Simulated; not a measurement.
# COCl3H, PBE: a self-consistent calculation at fixed positions

Program: an electronic-structure code (development build), plane waves with its own PAW datasets. The system is an isolated atom, molecule or cluster in a periodic box.

## Input

Lengths are in Å, energies in eV and positions fractional. Keys for the starting density, mixing and convergence are left out.

```yaml
crystal:
  lattice:
    - [11.367182, 0.0, 0.0]
    - [0.0, 11.525588, 0.0]
    - [0.0, 0.0, 11.233384]
  atoms:
    - { symbol: C, position: [0.491065207, 0.492379707, 0.487184494] }
    - { symbol: O, position: [0.546153357, 0.518884186, 0.606417926] }
    - { symbol: Cl, position: [0.599717831, 0.45232061, 0.393582074] }
    - { symbol: Cl, position: [0.388949372, 0.383603707, 0.513200236] }
    - { symbol: Cl, position: [0.425105393, 0.616396293, 0.430010146] }
    - { symbol: H, position: [0.611050628, 0.582253578, 0.577898795] }
kpoints:
  mp_grid: { grid: [1, 1, 1], shift: [0.0, 0.0, 0.0] }
magnetization:
  spin_polarized: false
scf:
  occupations: { method: fixed }
  lower_state_search: "off"
hamiltonian:
  pseudopotentials: { kind: paw }
  xc: pbe
basis:
  ecutwfc: 420
```

## Result

- Free energy: -4072.2745 eV per cell, -678.7124 eV per atom (its zero depends on the PAW datasets)
- Valence electrons: 32
- k-points at the start of the run: 1
- Spin: not polarised

Electrons near each atom are the smooth valence density's integral over a sphere (radii in Å: C 1.06, O 0.95, Cl 1.28, H 0.66). The spheres may overlap, only waves up to 11 Å⁻¹ are summed, and the values aren't ionic charges.

| Atom | Electrons |
|---|---|
| C 1 | 4.47 |
| O 2 | 5.76 |
| Cl 3 | 6.46 |
| Cl 4 | 6.38 |
| Cl 5 | 6.39 |
| H 6 | 0.80 |

Long-wave Fourier components of the smooth valence density, as the integral over the cell of the density times exp(-iG·r), in electrons:

| h k l | d, Å | Re | Im |
|---|---|---|---|
| 0 1 0 | 11.526 | -26.8 | -1.04 |
| 1 0 0 | 11.367 | -26.6 | -1.39 |
| 0 0 1 | 11.233 | -27.0 | -2.57 |
| 1 1 0 | 8.093 | 22.3 | -0.03 |
| 1 -1 0 | 8.093 | 22.6 | -0.44 |
| 0 1 1 | 8.044 | 22.8 | 2.84 |
| 0 1 -1 | 8.044 | 22.0 | -0.54 |
| 1 0 1 | 7.990 | 22.5 | 3.84 |
| 1 0 -1 | 7.990 | 22.3 | 0.51 |
| 1 1 1 | 6.566 | -18.9 | -3.73 |
| 1 1 -1 | 6.566 | -17.8 | 1.73 |
| 1 -1 1 | 6.566 | -19.1 | 0.59 |
| 1 -1 -1 | 6.566 | -19.3 | -1.11 |
| 0 2 0 | 5.763 | 15.1 | 1.60 |

This state isn't known to be the ground state.
